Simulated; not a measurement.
# Ba2CuBrO2, r2SCAN: a self-consistent calculation at fixed positions

Program: an electronic-structure code (development build), plane waves with its own PAW datasets. The cell is strained, with displaced atoms. It was generated, and needn't be a real material.

## Input

Lengths are in Å, energies in eV and positions fractional. Keys for the starting density, mixing and convergence are left out.

```yaml
crystal:
  lattice:
    - [4.37252, 0.165895, 0.030085]
    - [-2.042591, 3.640929, -0.005021]
    - [-2.06946, 1.18485, 9.844916]
  atoms:
    - { symbol: Ba, position: [0.769475, 0.252753, 0.240496] }
    - { symbol: Ba, position: [0.281009, 0.761725, 0.751179] }
    - { symbol: Cu, position: [0.523889, 0.500102, 0.502178] }
    - { symbol: Br, position: [0.0177, 0.000792, 0.001288] }
    - { symbol: O, position: [0.425694, 0.567331, 0.31289] }
    - { symbol: O, position: [0.528695, 0.42991, 0.687853] }
kpoints:
  mp_grid: { grid: [5, 5, 2], shift: [0.5, 0.5, 0.0] }
magnetization:
  spin_polarized: false
scf:
  occupations: { method: fermi_dirac }
  lower_state_search: "off"
hamiltonian:
  pseudopotentials: { kind: paw }
  xc: r2scan
basis:
  ecutwfc: 500
```

## Result

- Free energy: -22498.1873 eV per cell, -3749.6979 eV per atom (its zero depends on the PAW datasets)
- Energy extrapolated to zero smearing: -22498.1873 eV per cell
- Valence electrons: 58
- k-points at the start of the run: 26
- Spin: not polarised

Electrons near each atom are the smooth valence density's integral over a sphere (radii in Å: Ba 1.40, Cu 1.40, Br 1.40, O 0.95). The spheres may overlap, only waves up to 11 Å⁻¹ are summed, and the values aren't ionic charges.

| Atom | Electrons |
|---|---|
| Ba 1 | 7.37 |
| Ba 2 | 7.42 |
| Cu 3 | 18.92 |
| Br 4 | 6.14 |
| O 5 | 5.65 |
| O 6 | 5.70 |

Long-wave Fourier components of the smooth valence density, as its integral over the cell times exp(-iG·r), in electrons:

| h k l | d, Å | Re | Im |
|---|---|---|---|
| 0 0 1 | 9.856 | -15.9 | 0.22 |
| 0 0 2 | 4.928 | 1.50 | -1.16 |
| 1 0 0 | 3.868 | -21.8 | 0.53 |
| 1 0 -1 | 3.752 | 17.0 | 0.16 |
| 0 1 0 | 3.685 | -20.9 | -0.09 |
| 1 -1 -1 | 3.611 | -21.1 | 0.51 |
| 0 1 1 | 3.608 | 17.8 | -0.05 |
| 1 -1 0 | 3.544 | 17.4 | -0.75 |
| 1 0 1 | 3.466 | 28.2 | -3.98 |
| 0 1 -1 | 3.314 | 26.3 | -0.37 |
| 0 0 3 | 3.285 | -3.56 | 0.40 |
| 1 -1 -2 | 3.256 | 25.8 | -3.45 |
| 1 0 -2 | 3.231 | -7.57 | 2.25 |
| 0 1 2 | 3.153 | -9.07 | 0.36 |

This state isn't known to be the ground state.
